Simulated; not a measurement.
# Sn8Se8S, r2SCAN: a self-consistent calculation at fixed positions

Program: an electronic-structure code (development build), plane waves with its own PAW datasets. The cell is a crystal's, with a point defect. It was generated, and needn't be a real material.

## Input

Lengths are in Å, energies in eV and positions fractional. Keys for the starting density, mixing and convergence are left out.

```yaml
crystal:
  lattice:
    - [-2.967221, 6.005976, 2.921603]
    - [6.039522, -0.083519, 6.115324]
    - [6.098075, 6.158828, -0.142072]
  atoms:
    - { symbol: Sn, position: [0.004136, 0.028514, 0.976038] }
    - { symbol: Sn, position: [0.002272, 0.012978, 0.524457] }
    - { symbol: Sn, position: [0.028341, 0.522618, 0.006553] }
    - { symbol: Sn, position: [0.02629, 0.520413, 0.499203] }
    - { symbol: Sn, position: [0.493714, 0.725846, 0.000303] }
    - { symbol: Sn, position: [0.556814, 0.751978, 0.481322] }
    - { symbol: Sn, position: [0.533802, 0.259341, 0.976287] }
    - { symbol: Sn, position: [0.510658, 0.240299, 0.537409] }
    - { symbol: Se, position: [0.220808, 0.341895, 0.251244] }
    - { symbol: Se, position: [0.237716, 0.358165, 0.757165] }
    - { symbol: Se, position: [0.231299, 0.903137, 0.19223] }
    - { symbol: Se, position: [0.246737, 0.880936, 0.765784] }
    - { symbol: Se, position: [0.781693, 0.120215, 0.191962] }
    - { symbol: Se, position: [0.745667, 0.153101, 0.782591] }
    - { symbol: Se, position: [0.74234, 0.628507, 0.216127] }
    - { symbol: Se, position: [0.75005, 0.609878, 0.783742] }
    - { symbol: S, position: [0.651692, 0.469314, 0.093621] }
kpoints:
  mp_grid: { grid: [3, 3, 3], shift: [0.0, 0.5, 0.0] }
magnetization:
  spin_polarized: false
scf:
  occupations: { method: fermi_dirac }
  lower_state_search: "off"
hamiltonian:
  pseudopotentials: { kind: paw }
  xc: r2scan
basis:
  ecutwfc: 500
```

## Result

- Free energy: -93039.7508 eV per cell, -5472.9265 eV per atom (its zero depends on the PAW datasets)
- Energy extrapolated to zero smearing: -93039.6766 eV per cell
- Valence electrons: 246
- k-points at the start of the run: 14
- Spin: not polarised

Electrons near each atom are the smooth valence density's integral over a sphere (radii in Å: Sn 1.40, Se 1.40, S 1.32). The spheres may overlap, only waves up to 11 Å⁻¹ are summed, and the values aren't ionic charges.

| Atom | Electrons |
|---|---|
| Sn 1 | 12.23 |
| Sn 2 | 11.98 |
| Sn 3 | 12.13 |
| Sn 4 | 11.96 |
| Sn 5 | 12.18 |
| Sn 6 | 11.96 |
| Sn 7 | 12.23 |
| Sn 8 | 11.99 |
| Se 9 | 15.01 |
| Se 10 | 15.00 |
| Se 11 | 14.96 |
| Se 12 | 14.99 |
| Se 13 | 15.08 |
| Se 14 | 15.14 |
| Se 15 | 15.14 |
| Se 16 | 15.20 |
| S 17 | 5.75 |

Long-wave Fourier components of the smooth valence density, as its integral over the cell times exp(-iG·r), in electrons:

| h k l | d, Å | Re | Im |
|---|---|---|---|
| 0 1 0 | 7.443 | -3.46 | -8.59 |
| 0 1 1 | 7.306 | 5.10 | 2.01 |
| 0 0 1 | 7.180 | 26.5 | 5.01 |
| 1 0 0 | 6.882 | 5.44 | 6.66 |
| 1 0 1 | 6.098 | 0.62 | 3.37 |
| 1 -1 0 | 5.563 | 8.50 | -5.37 |
| 1 1 1 | 5.498 | 9.38 | -2.22 |
| 1 1 0 | 4.662 | 3.71 | -10.4 |
| 1 -1 -1 | 4.632 | -11.6 | 1.94 |
| 1 0 -1 | 4.298 | -3.21 | 9.73 |
| 0 2 1 | 4.297 | 3.05 | -13.4 |
| 0 1 -1 | 4.220 | -6.37 | -1.73 |
| 1 -1 1 | 4.196 | 1.64 | -11.7 |
| 0 1 2 | 4.145 | -3.68 | 2.15 |

This state isn't known to be the ground state.
